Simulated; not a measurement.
# AuTb2Si4Al6, PBE: a self-consistent calculation at fixed positions

Program: an electronic-structure code (development build), plane waves with its own PAW datasets. The cell is a known structure type with other elements put in, then strained and with its atoms displaced. It was generated, and needn't be a real material.

## Input

Lengths are in Å, energies in eV and positions fractional. Keys for the starting density, mixing and convergence are left out.

```yaml
crystal:
  lattice:
    - [3.924721, 0.037872, 0.072924]
    - [-1.929563, 3.544871, -0.02324]
    - [-1.653081, 1.231462, 16.900986]
  atoms:
    - { symbol: Au, position: [0.973681, 0.043084, 0.003536] }
    - { symbol: Tb, position: [0.380396, 0.563649, 0.301524] }
    - { symbol: Tb, position: [0.573925, 0.429078, 0.697782] }
    - { symbol: Si, position: [0.176075, 0.895545, 0.419698] }
    - { symbol: Si, position: [0.860515, 0.140733, 0.601756] }
    - { symbol: Al, position: [0.651246, 0.252964, 0.051575] }
    - { symbol: Al, position: [0.254633, 0.601333, 0.955861] }
    - { symbol: Al, position: [0.786014, 0.134082, 0.446789] }
    - { symbol: Al, position: [0.252227, 0.838617, 0.571998] }
    - { symbol: Si, position: [0.653169, 0.241528, 0.199815] }
    - { symbol: Si, position: [0.330388, 0.756855, 0.815393] }
    - { symbol: Al, position: [0.058544, 0.039499, 0.148918] }
    - { symbol: Al, position: [0.970961, 0.089218, 0.854141] }
kpoints:
  mp_grid: { grid: [5, 5, 1], shift: [0.0, 0.5, 0.5] }
magnetization:
  spin_polarized: false
scf:
  occupations: { method: fermi_dirac }
  lower_state_search: "off"
hamiltonian:
  pseudopotentials: { kind: paw }
  xc: pbe
basis:
  ecutwfc: 420
```

## Result

- Free energy: -38794.5641 eV per cell, -2984.1972 eV per atom (its zero depends on the PAW datasets)
- Energy extrapolated to zero smearing: -38793.7215 eV per cell
- Valence electrons: 91
- k-points at the start of the run: 13
- Spin: not polarised

Electrons near each atom are the smooth valence density's integral over a sphere (radii in Å: Au 1.40, Tb 1.40, Si 1.40, Al 1.40). The spheres may overlap, only waves up to 11 Å⁻¹ are summed, and the values aren't ionic charges.

| Atom | Electrons |
|---|---|
| Au 1 | 18.68 |
| Tb 2 | 16.92 |
| Tb 3 | 16.98 |
| Si 4 | 3.73 |
| Si 5 | 3.77 |
| Al 6 | 3.08 |
| Al 7 | 2.99 |
| Al 8 | 2.47 |
| Al 9 | 2.47 |
| Si 10 | 3.70 |
| Si 11 | 3.65 |
| Al 12 | 2.53 |
| Al 13 | 2.43 |

Long-wave Fourier components of the smooth valence density, as its integral over the cell times exp(-iG·r), in electrons:

| h k l | d, Å | Re | Im |
|---|---|---|---|
| 0 0 1 | 16.924 | 6.62 | 0.02 |
| 0 0 2 | 8.462 | -6.40 | -1.39 |
| 0 0 3 | 5.641 | 36.2 | -0.15 |
| 0 0 4 | 4.231 | 18.6 | -0.49 |
| 0 1 0 | 3.553 | -6.38 | -5.48 |
| 0 1 1 | 3.532 | 25.0 | -4.29 |
| 1 0 0 | 3.464 | -6.82 | -1.54 |
| 0 1 -1 | 3.425 | 10.1 | -3.49 |
| 1 0 -1 | 3.416 | 29.6 | 4.62 |
| 1 -1 -1 | 3.396 | -9.27 | 3.51 |
| 1 -1 0 | 3.392 | 20.4 | 7.84 |
| 0 0 5 | 3.385 | -6.26 | -3.67 |
| 1 0 1 | 3.372 | 5.84 | 1.18 |
| 0 1 2 | 3.369 | 21.2 | -3.81 |

This state isn't known to be the ground state.
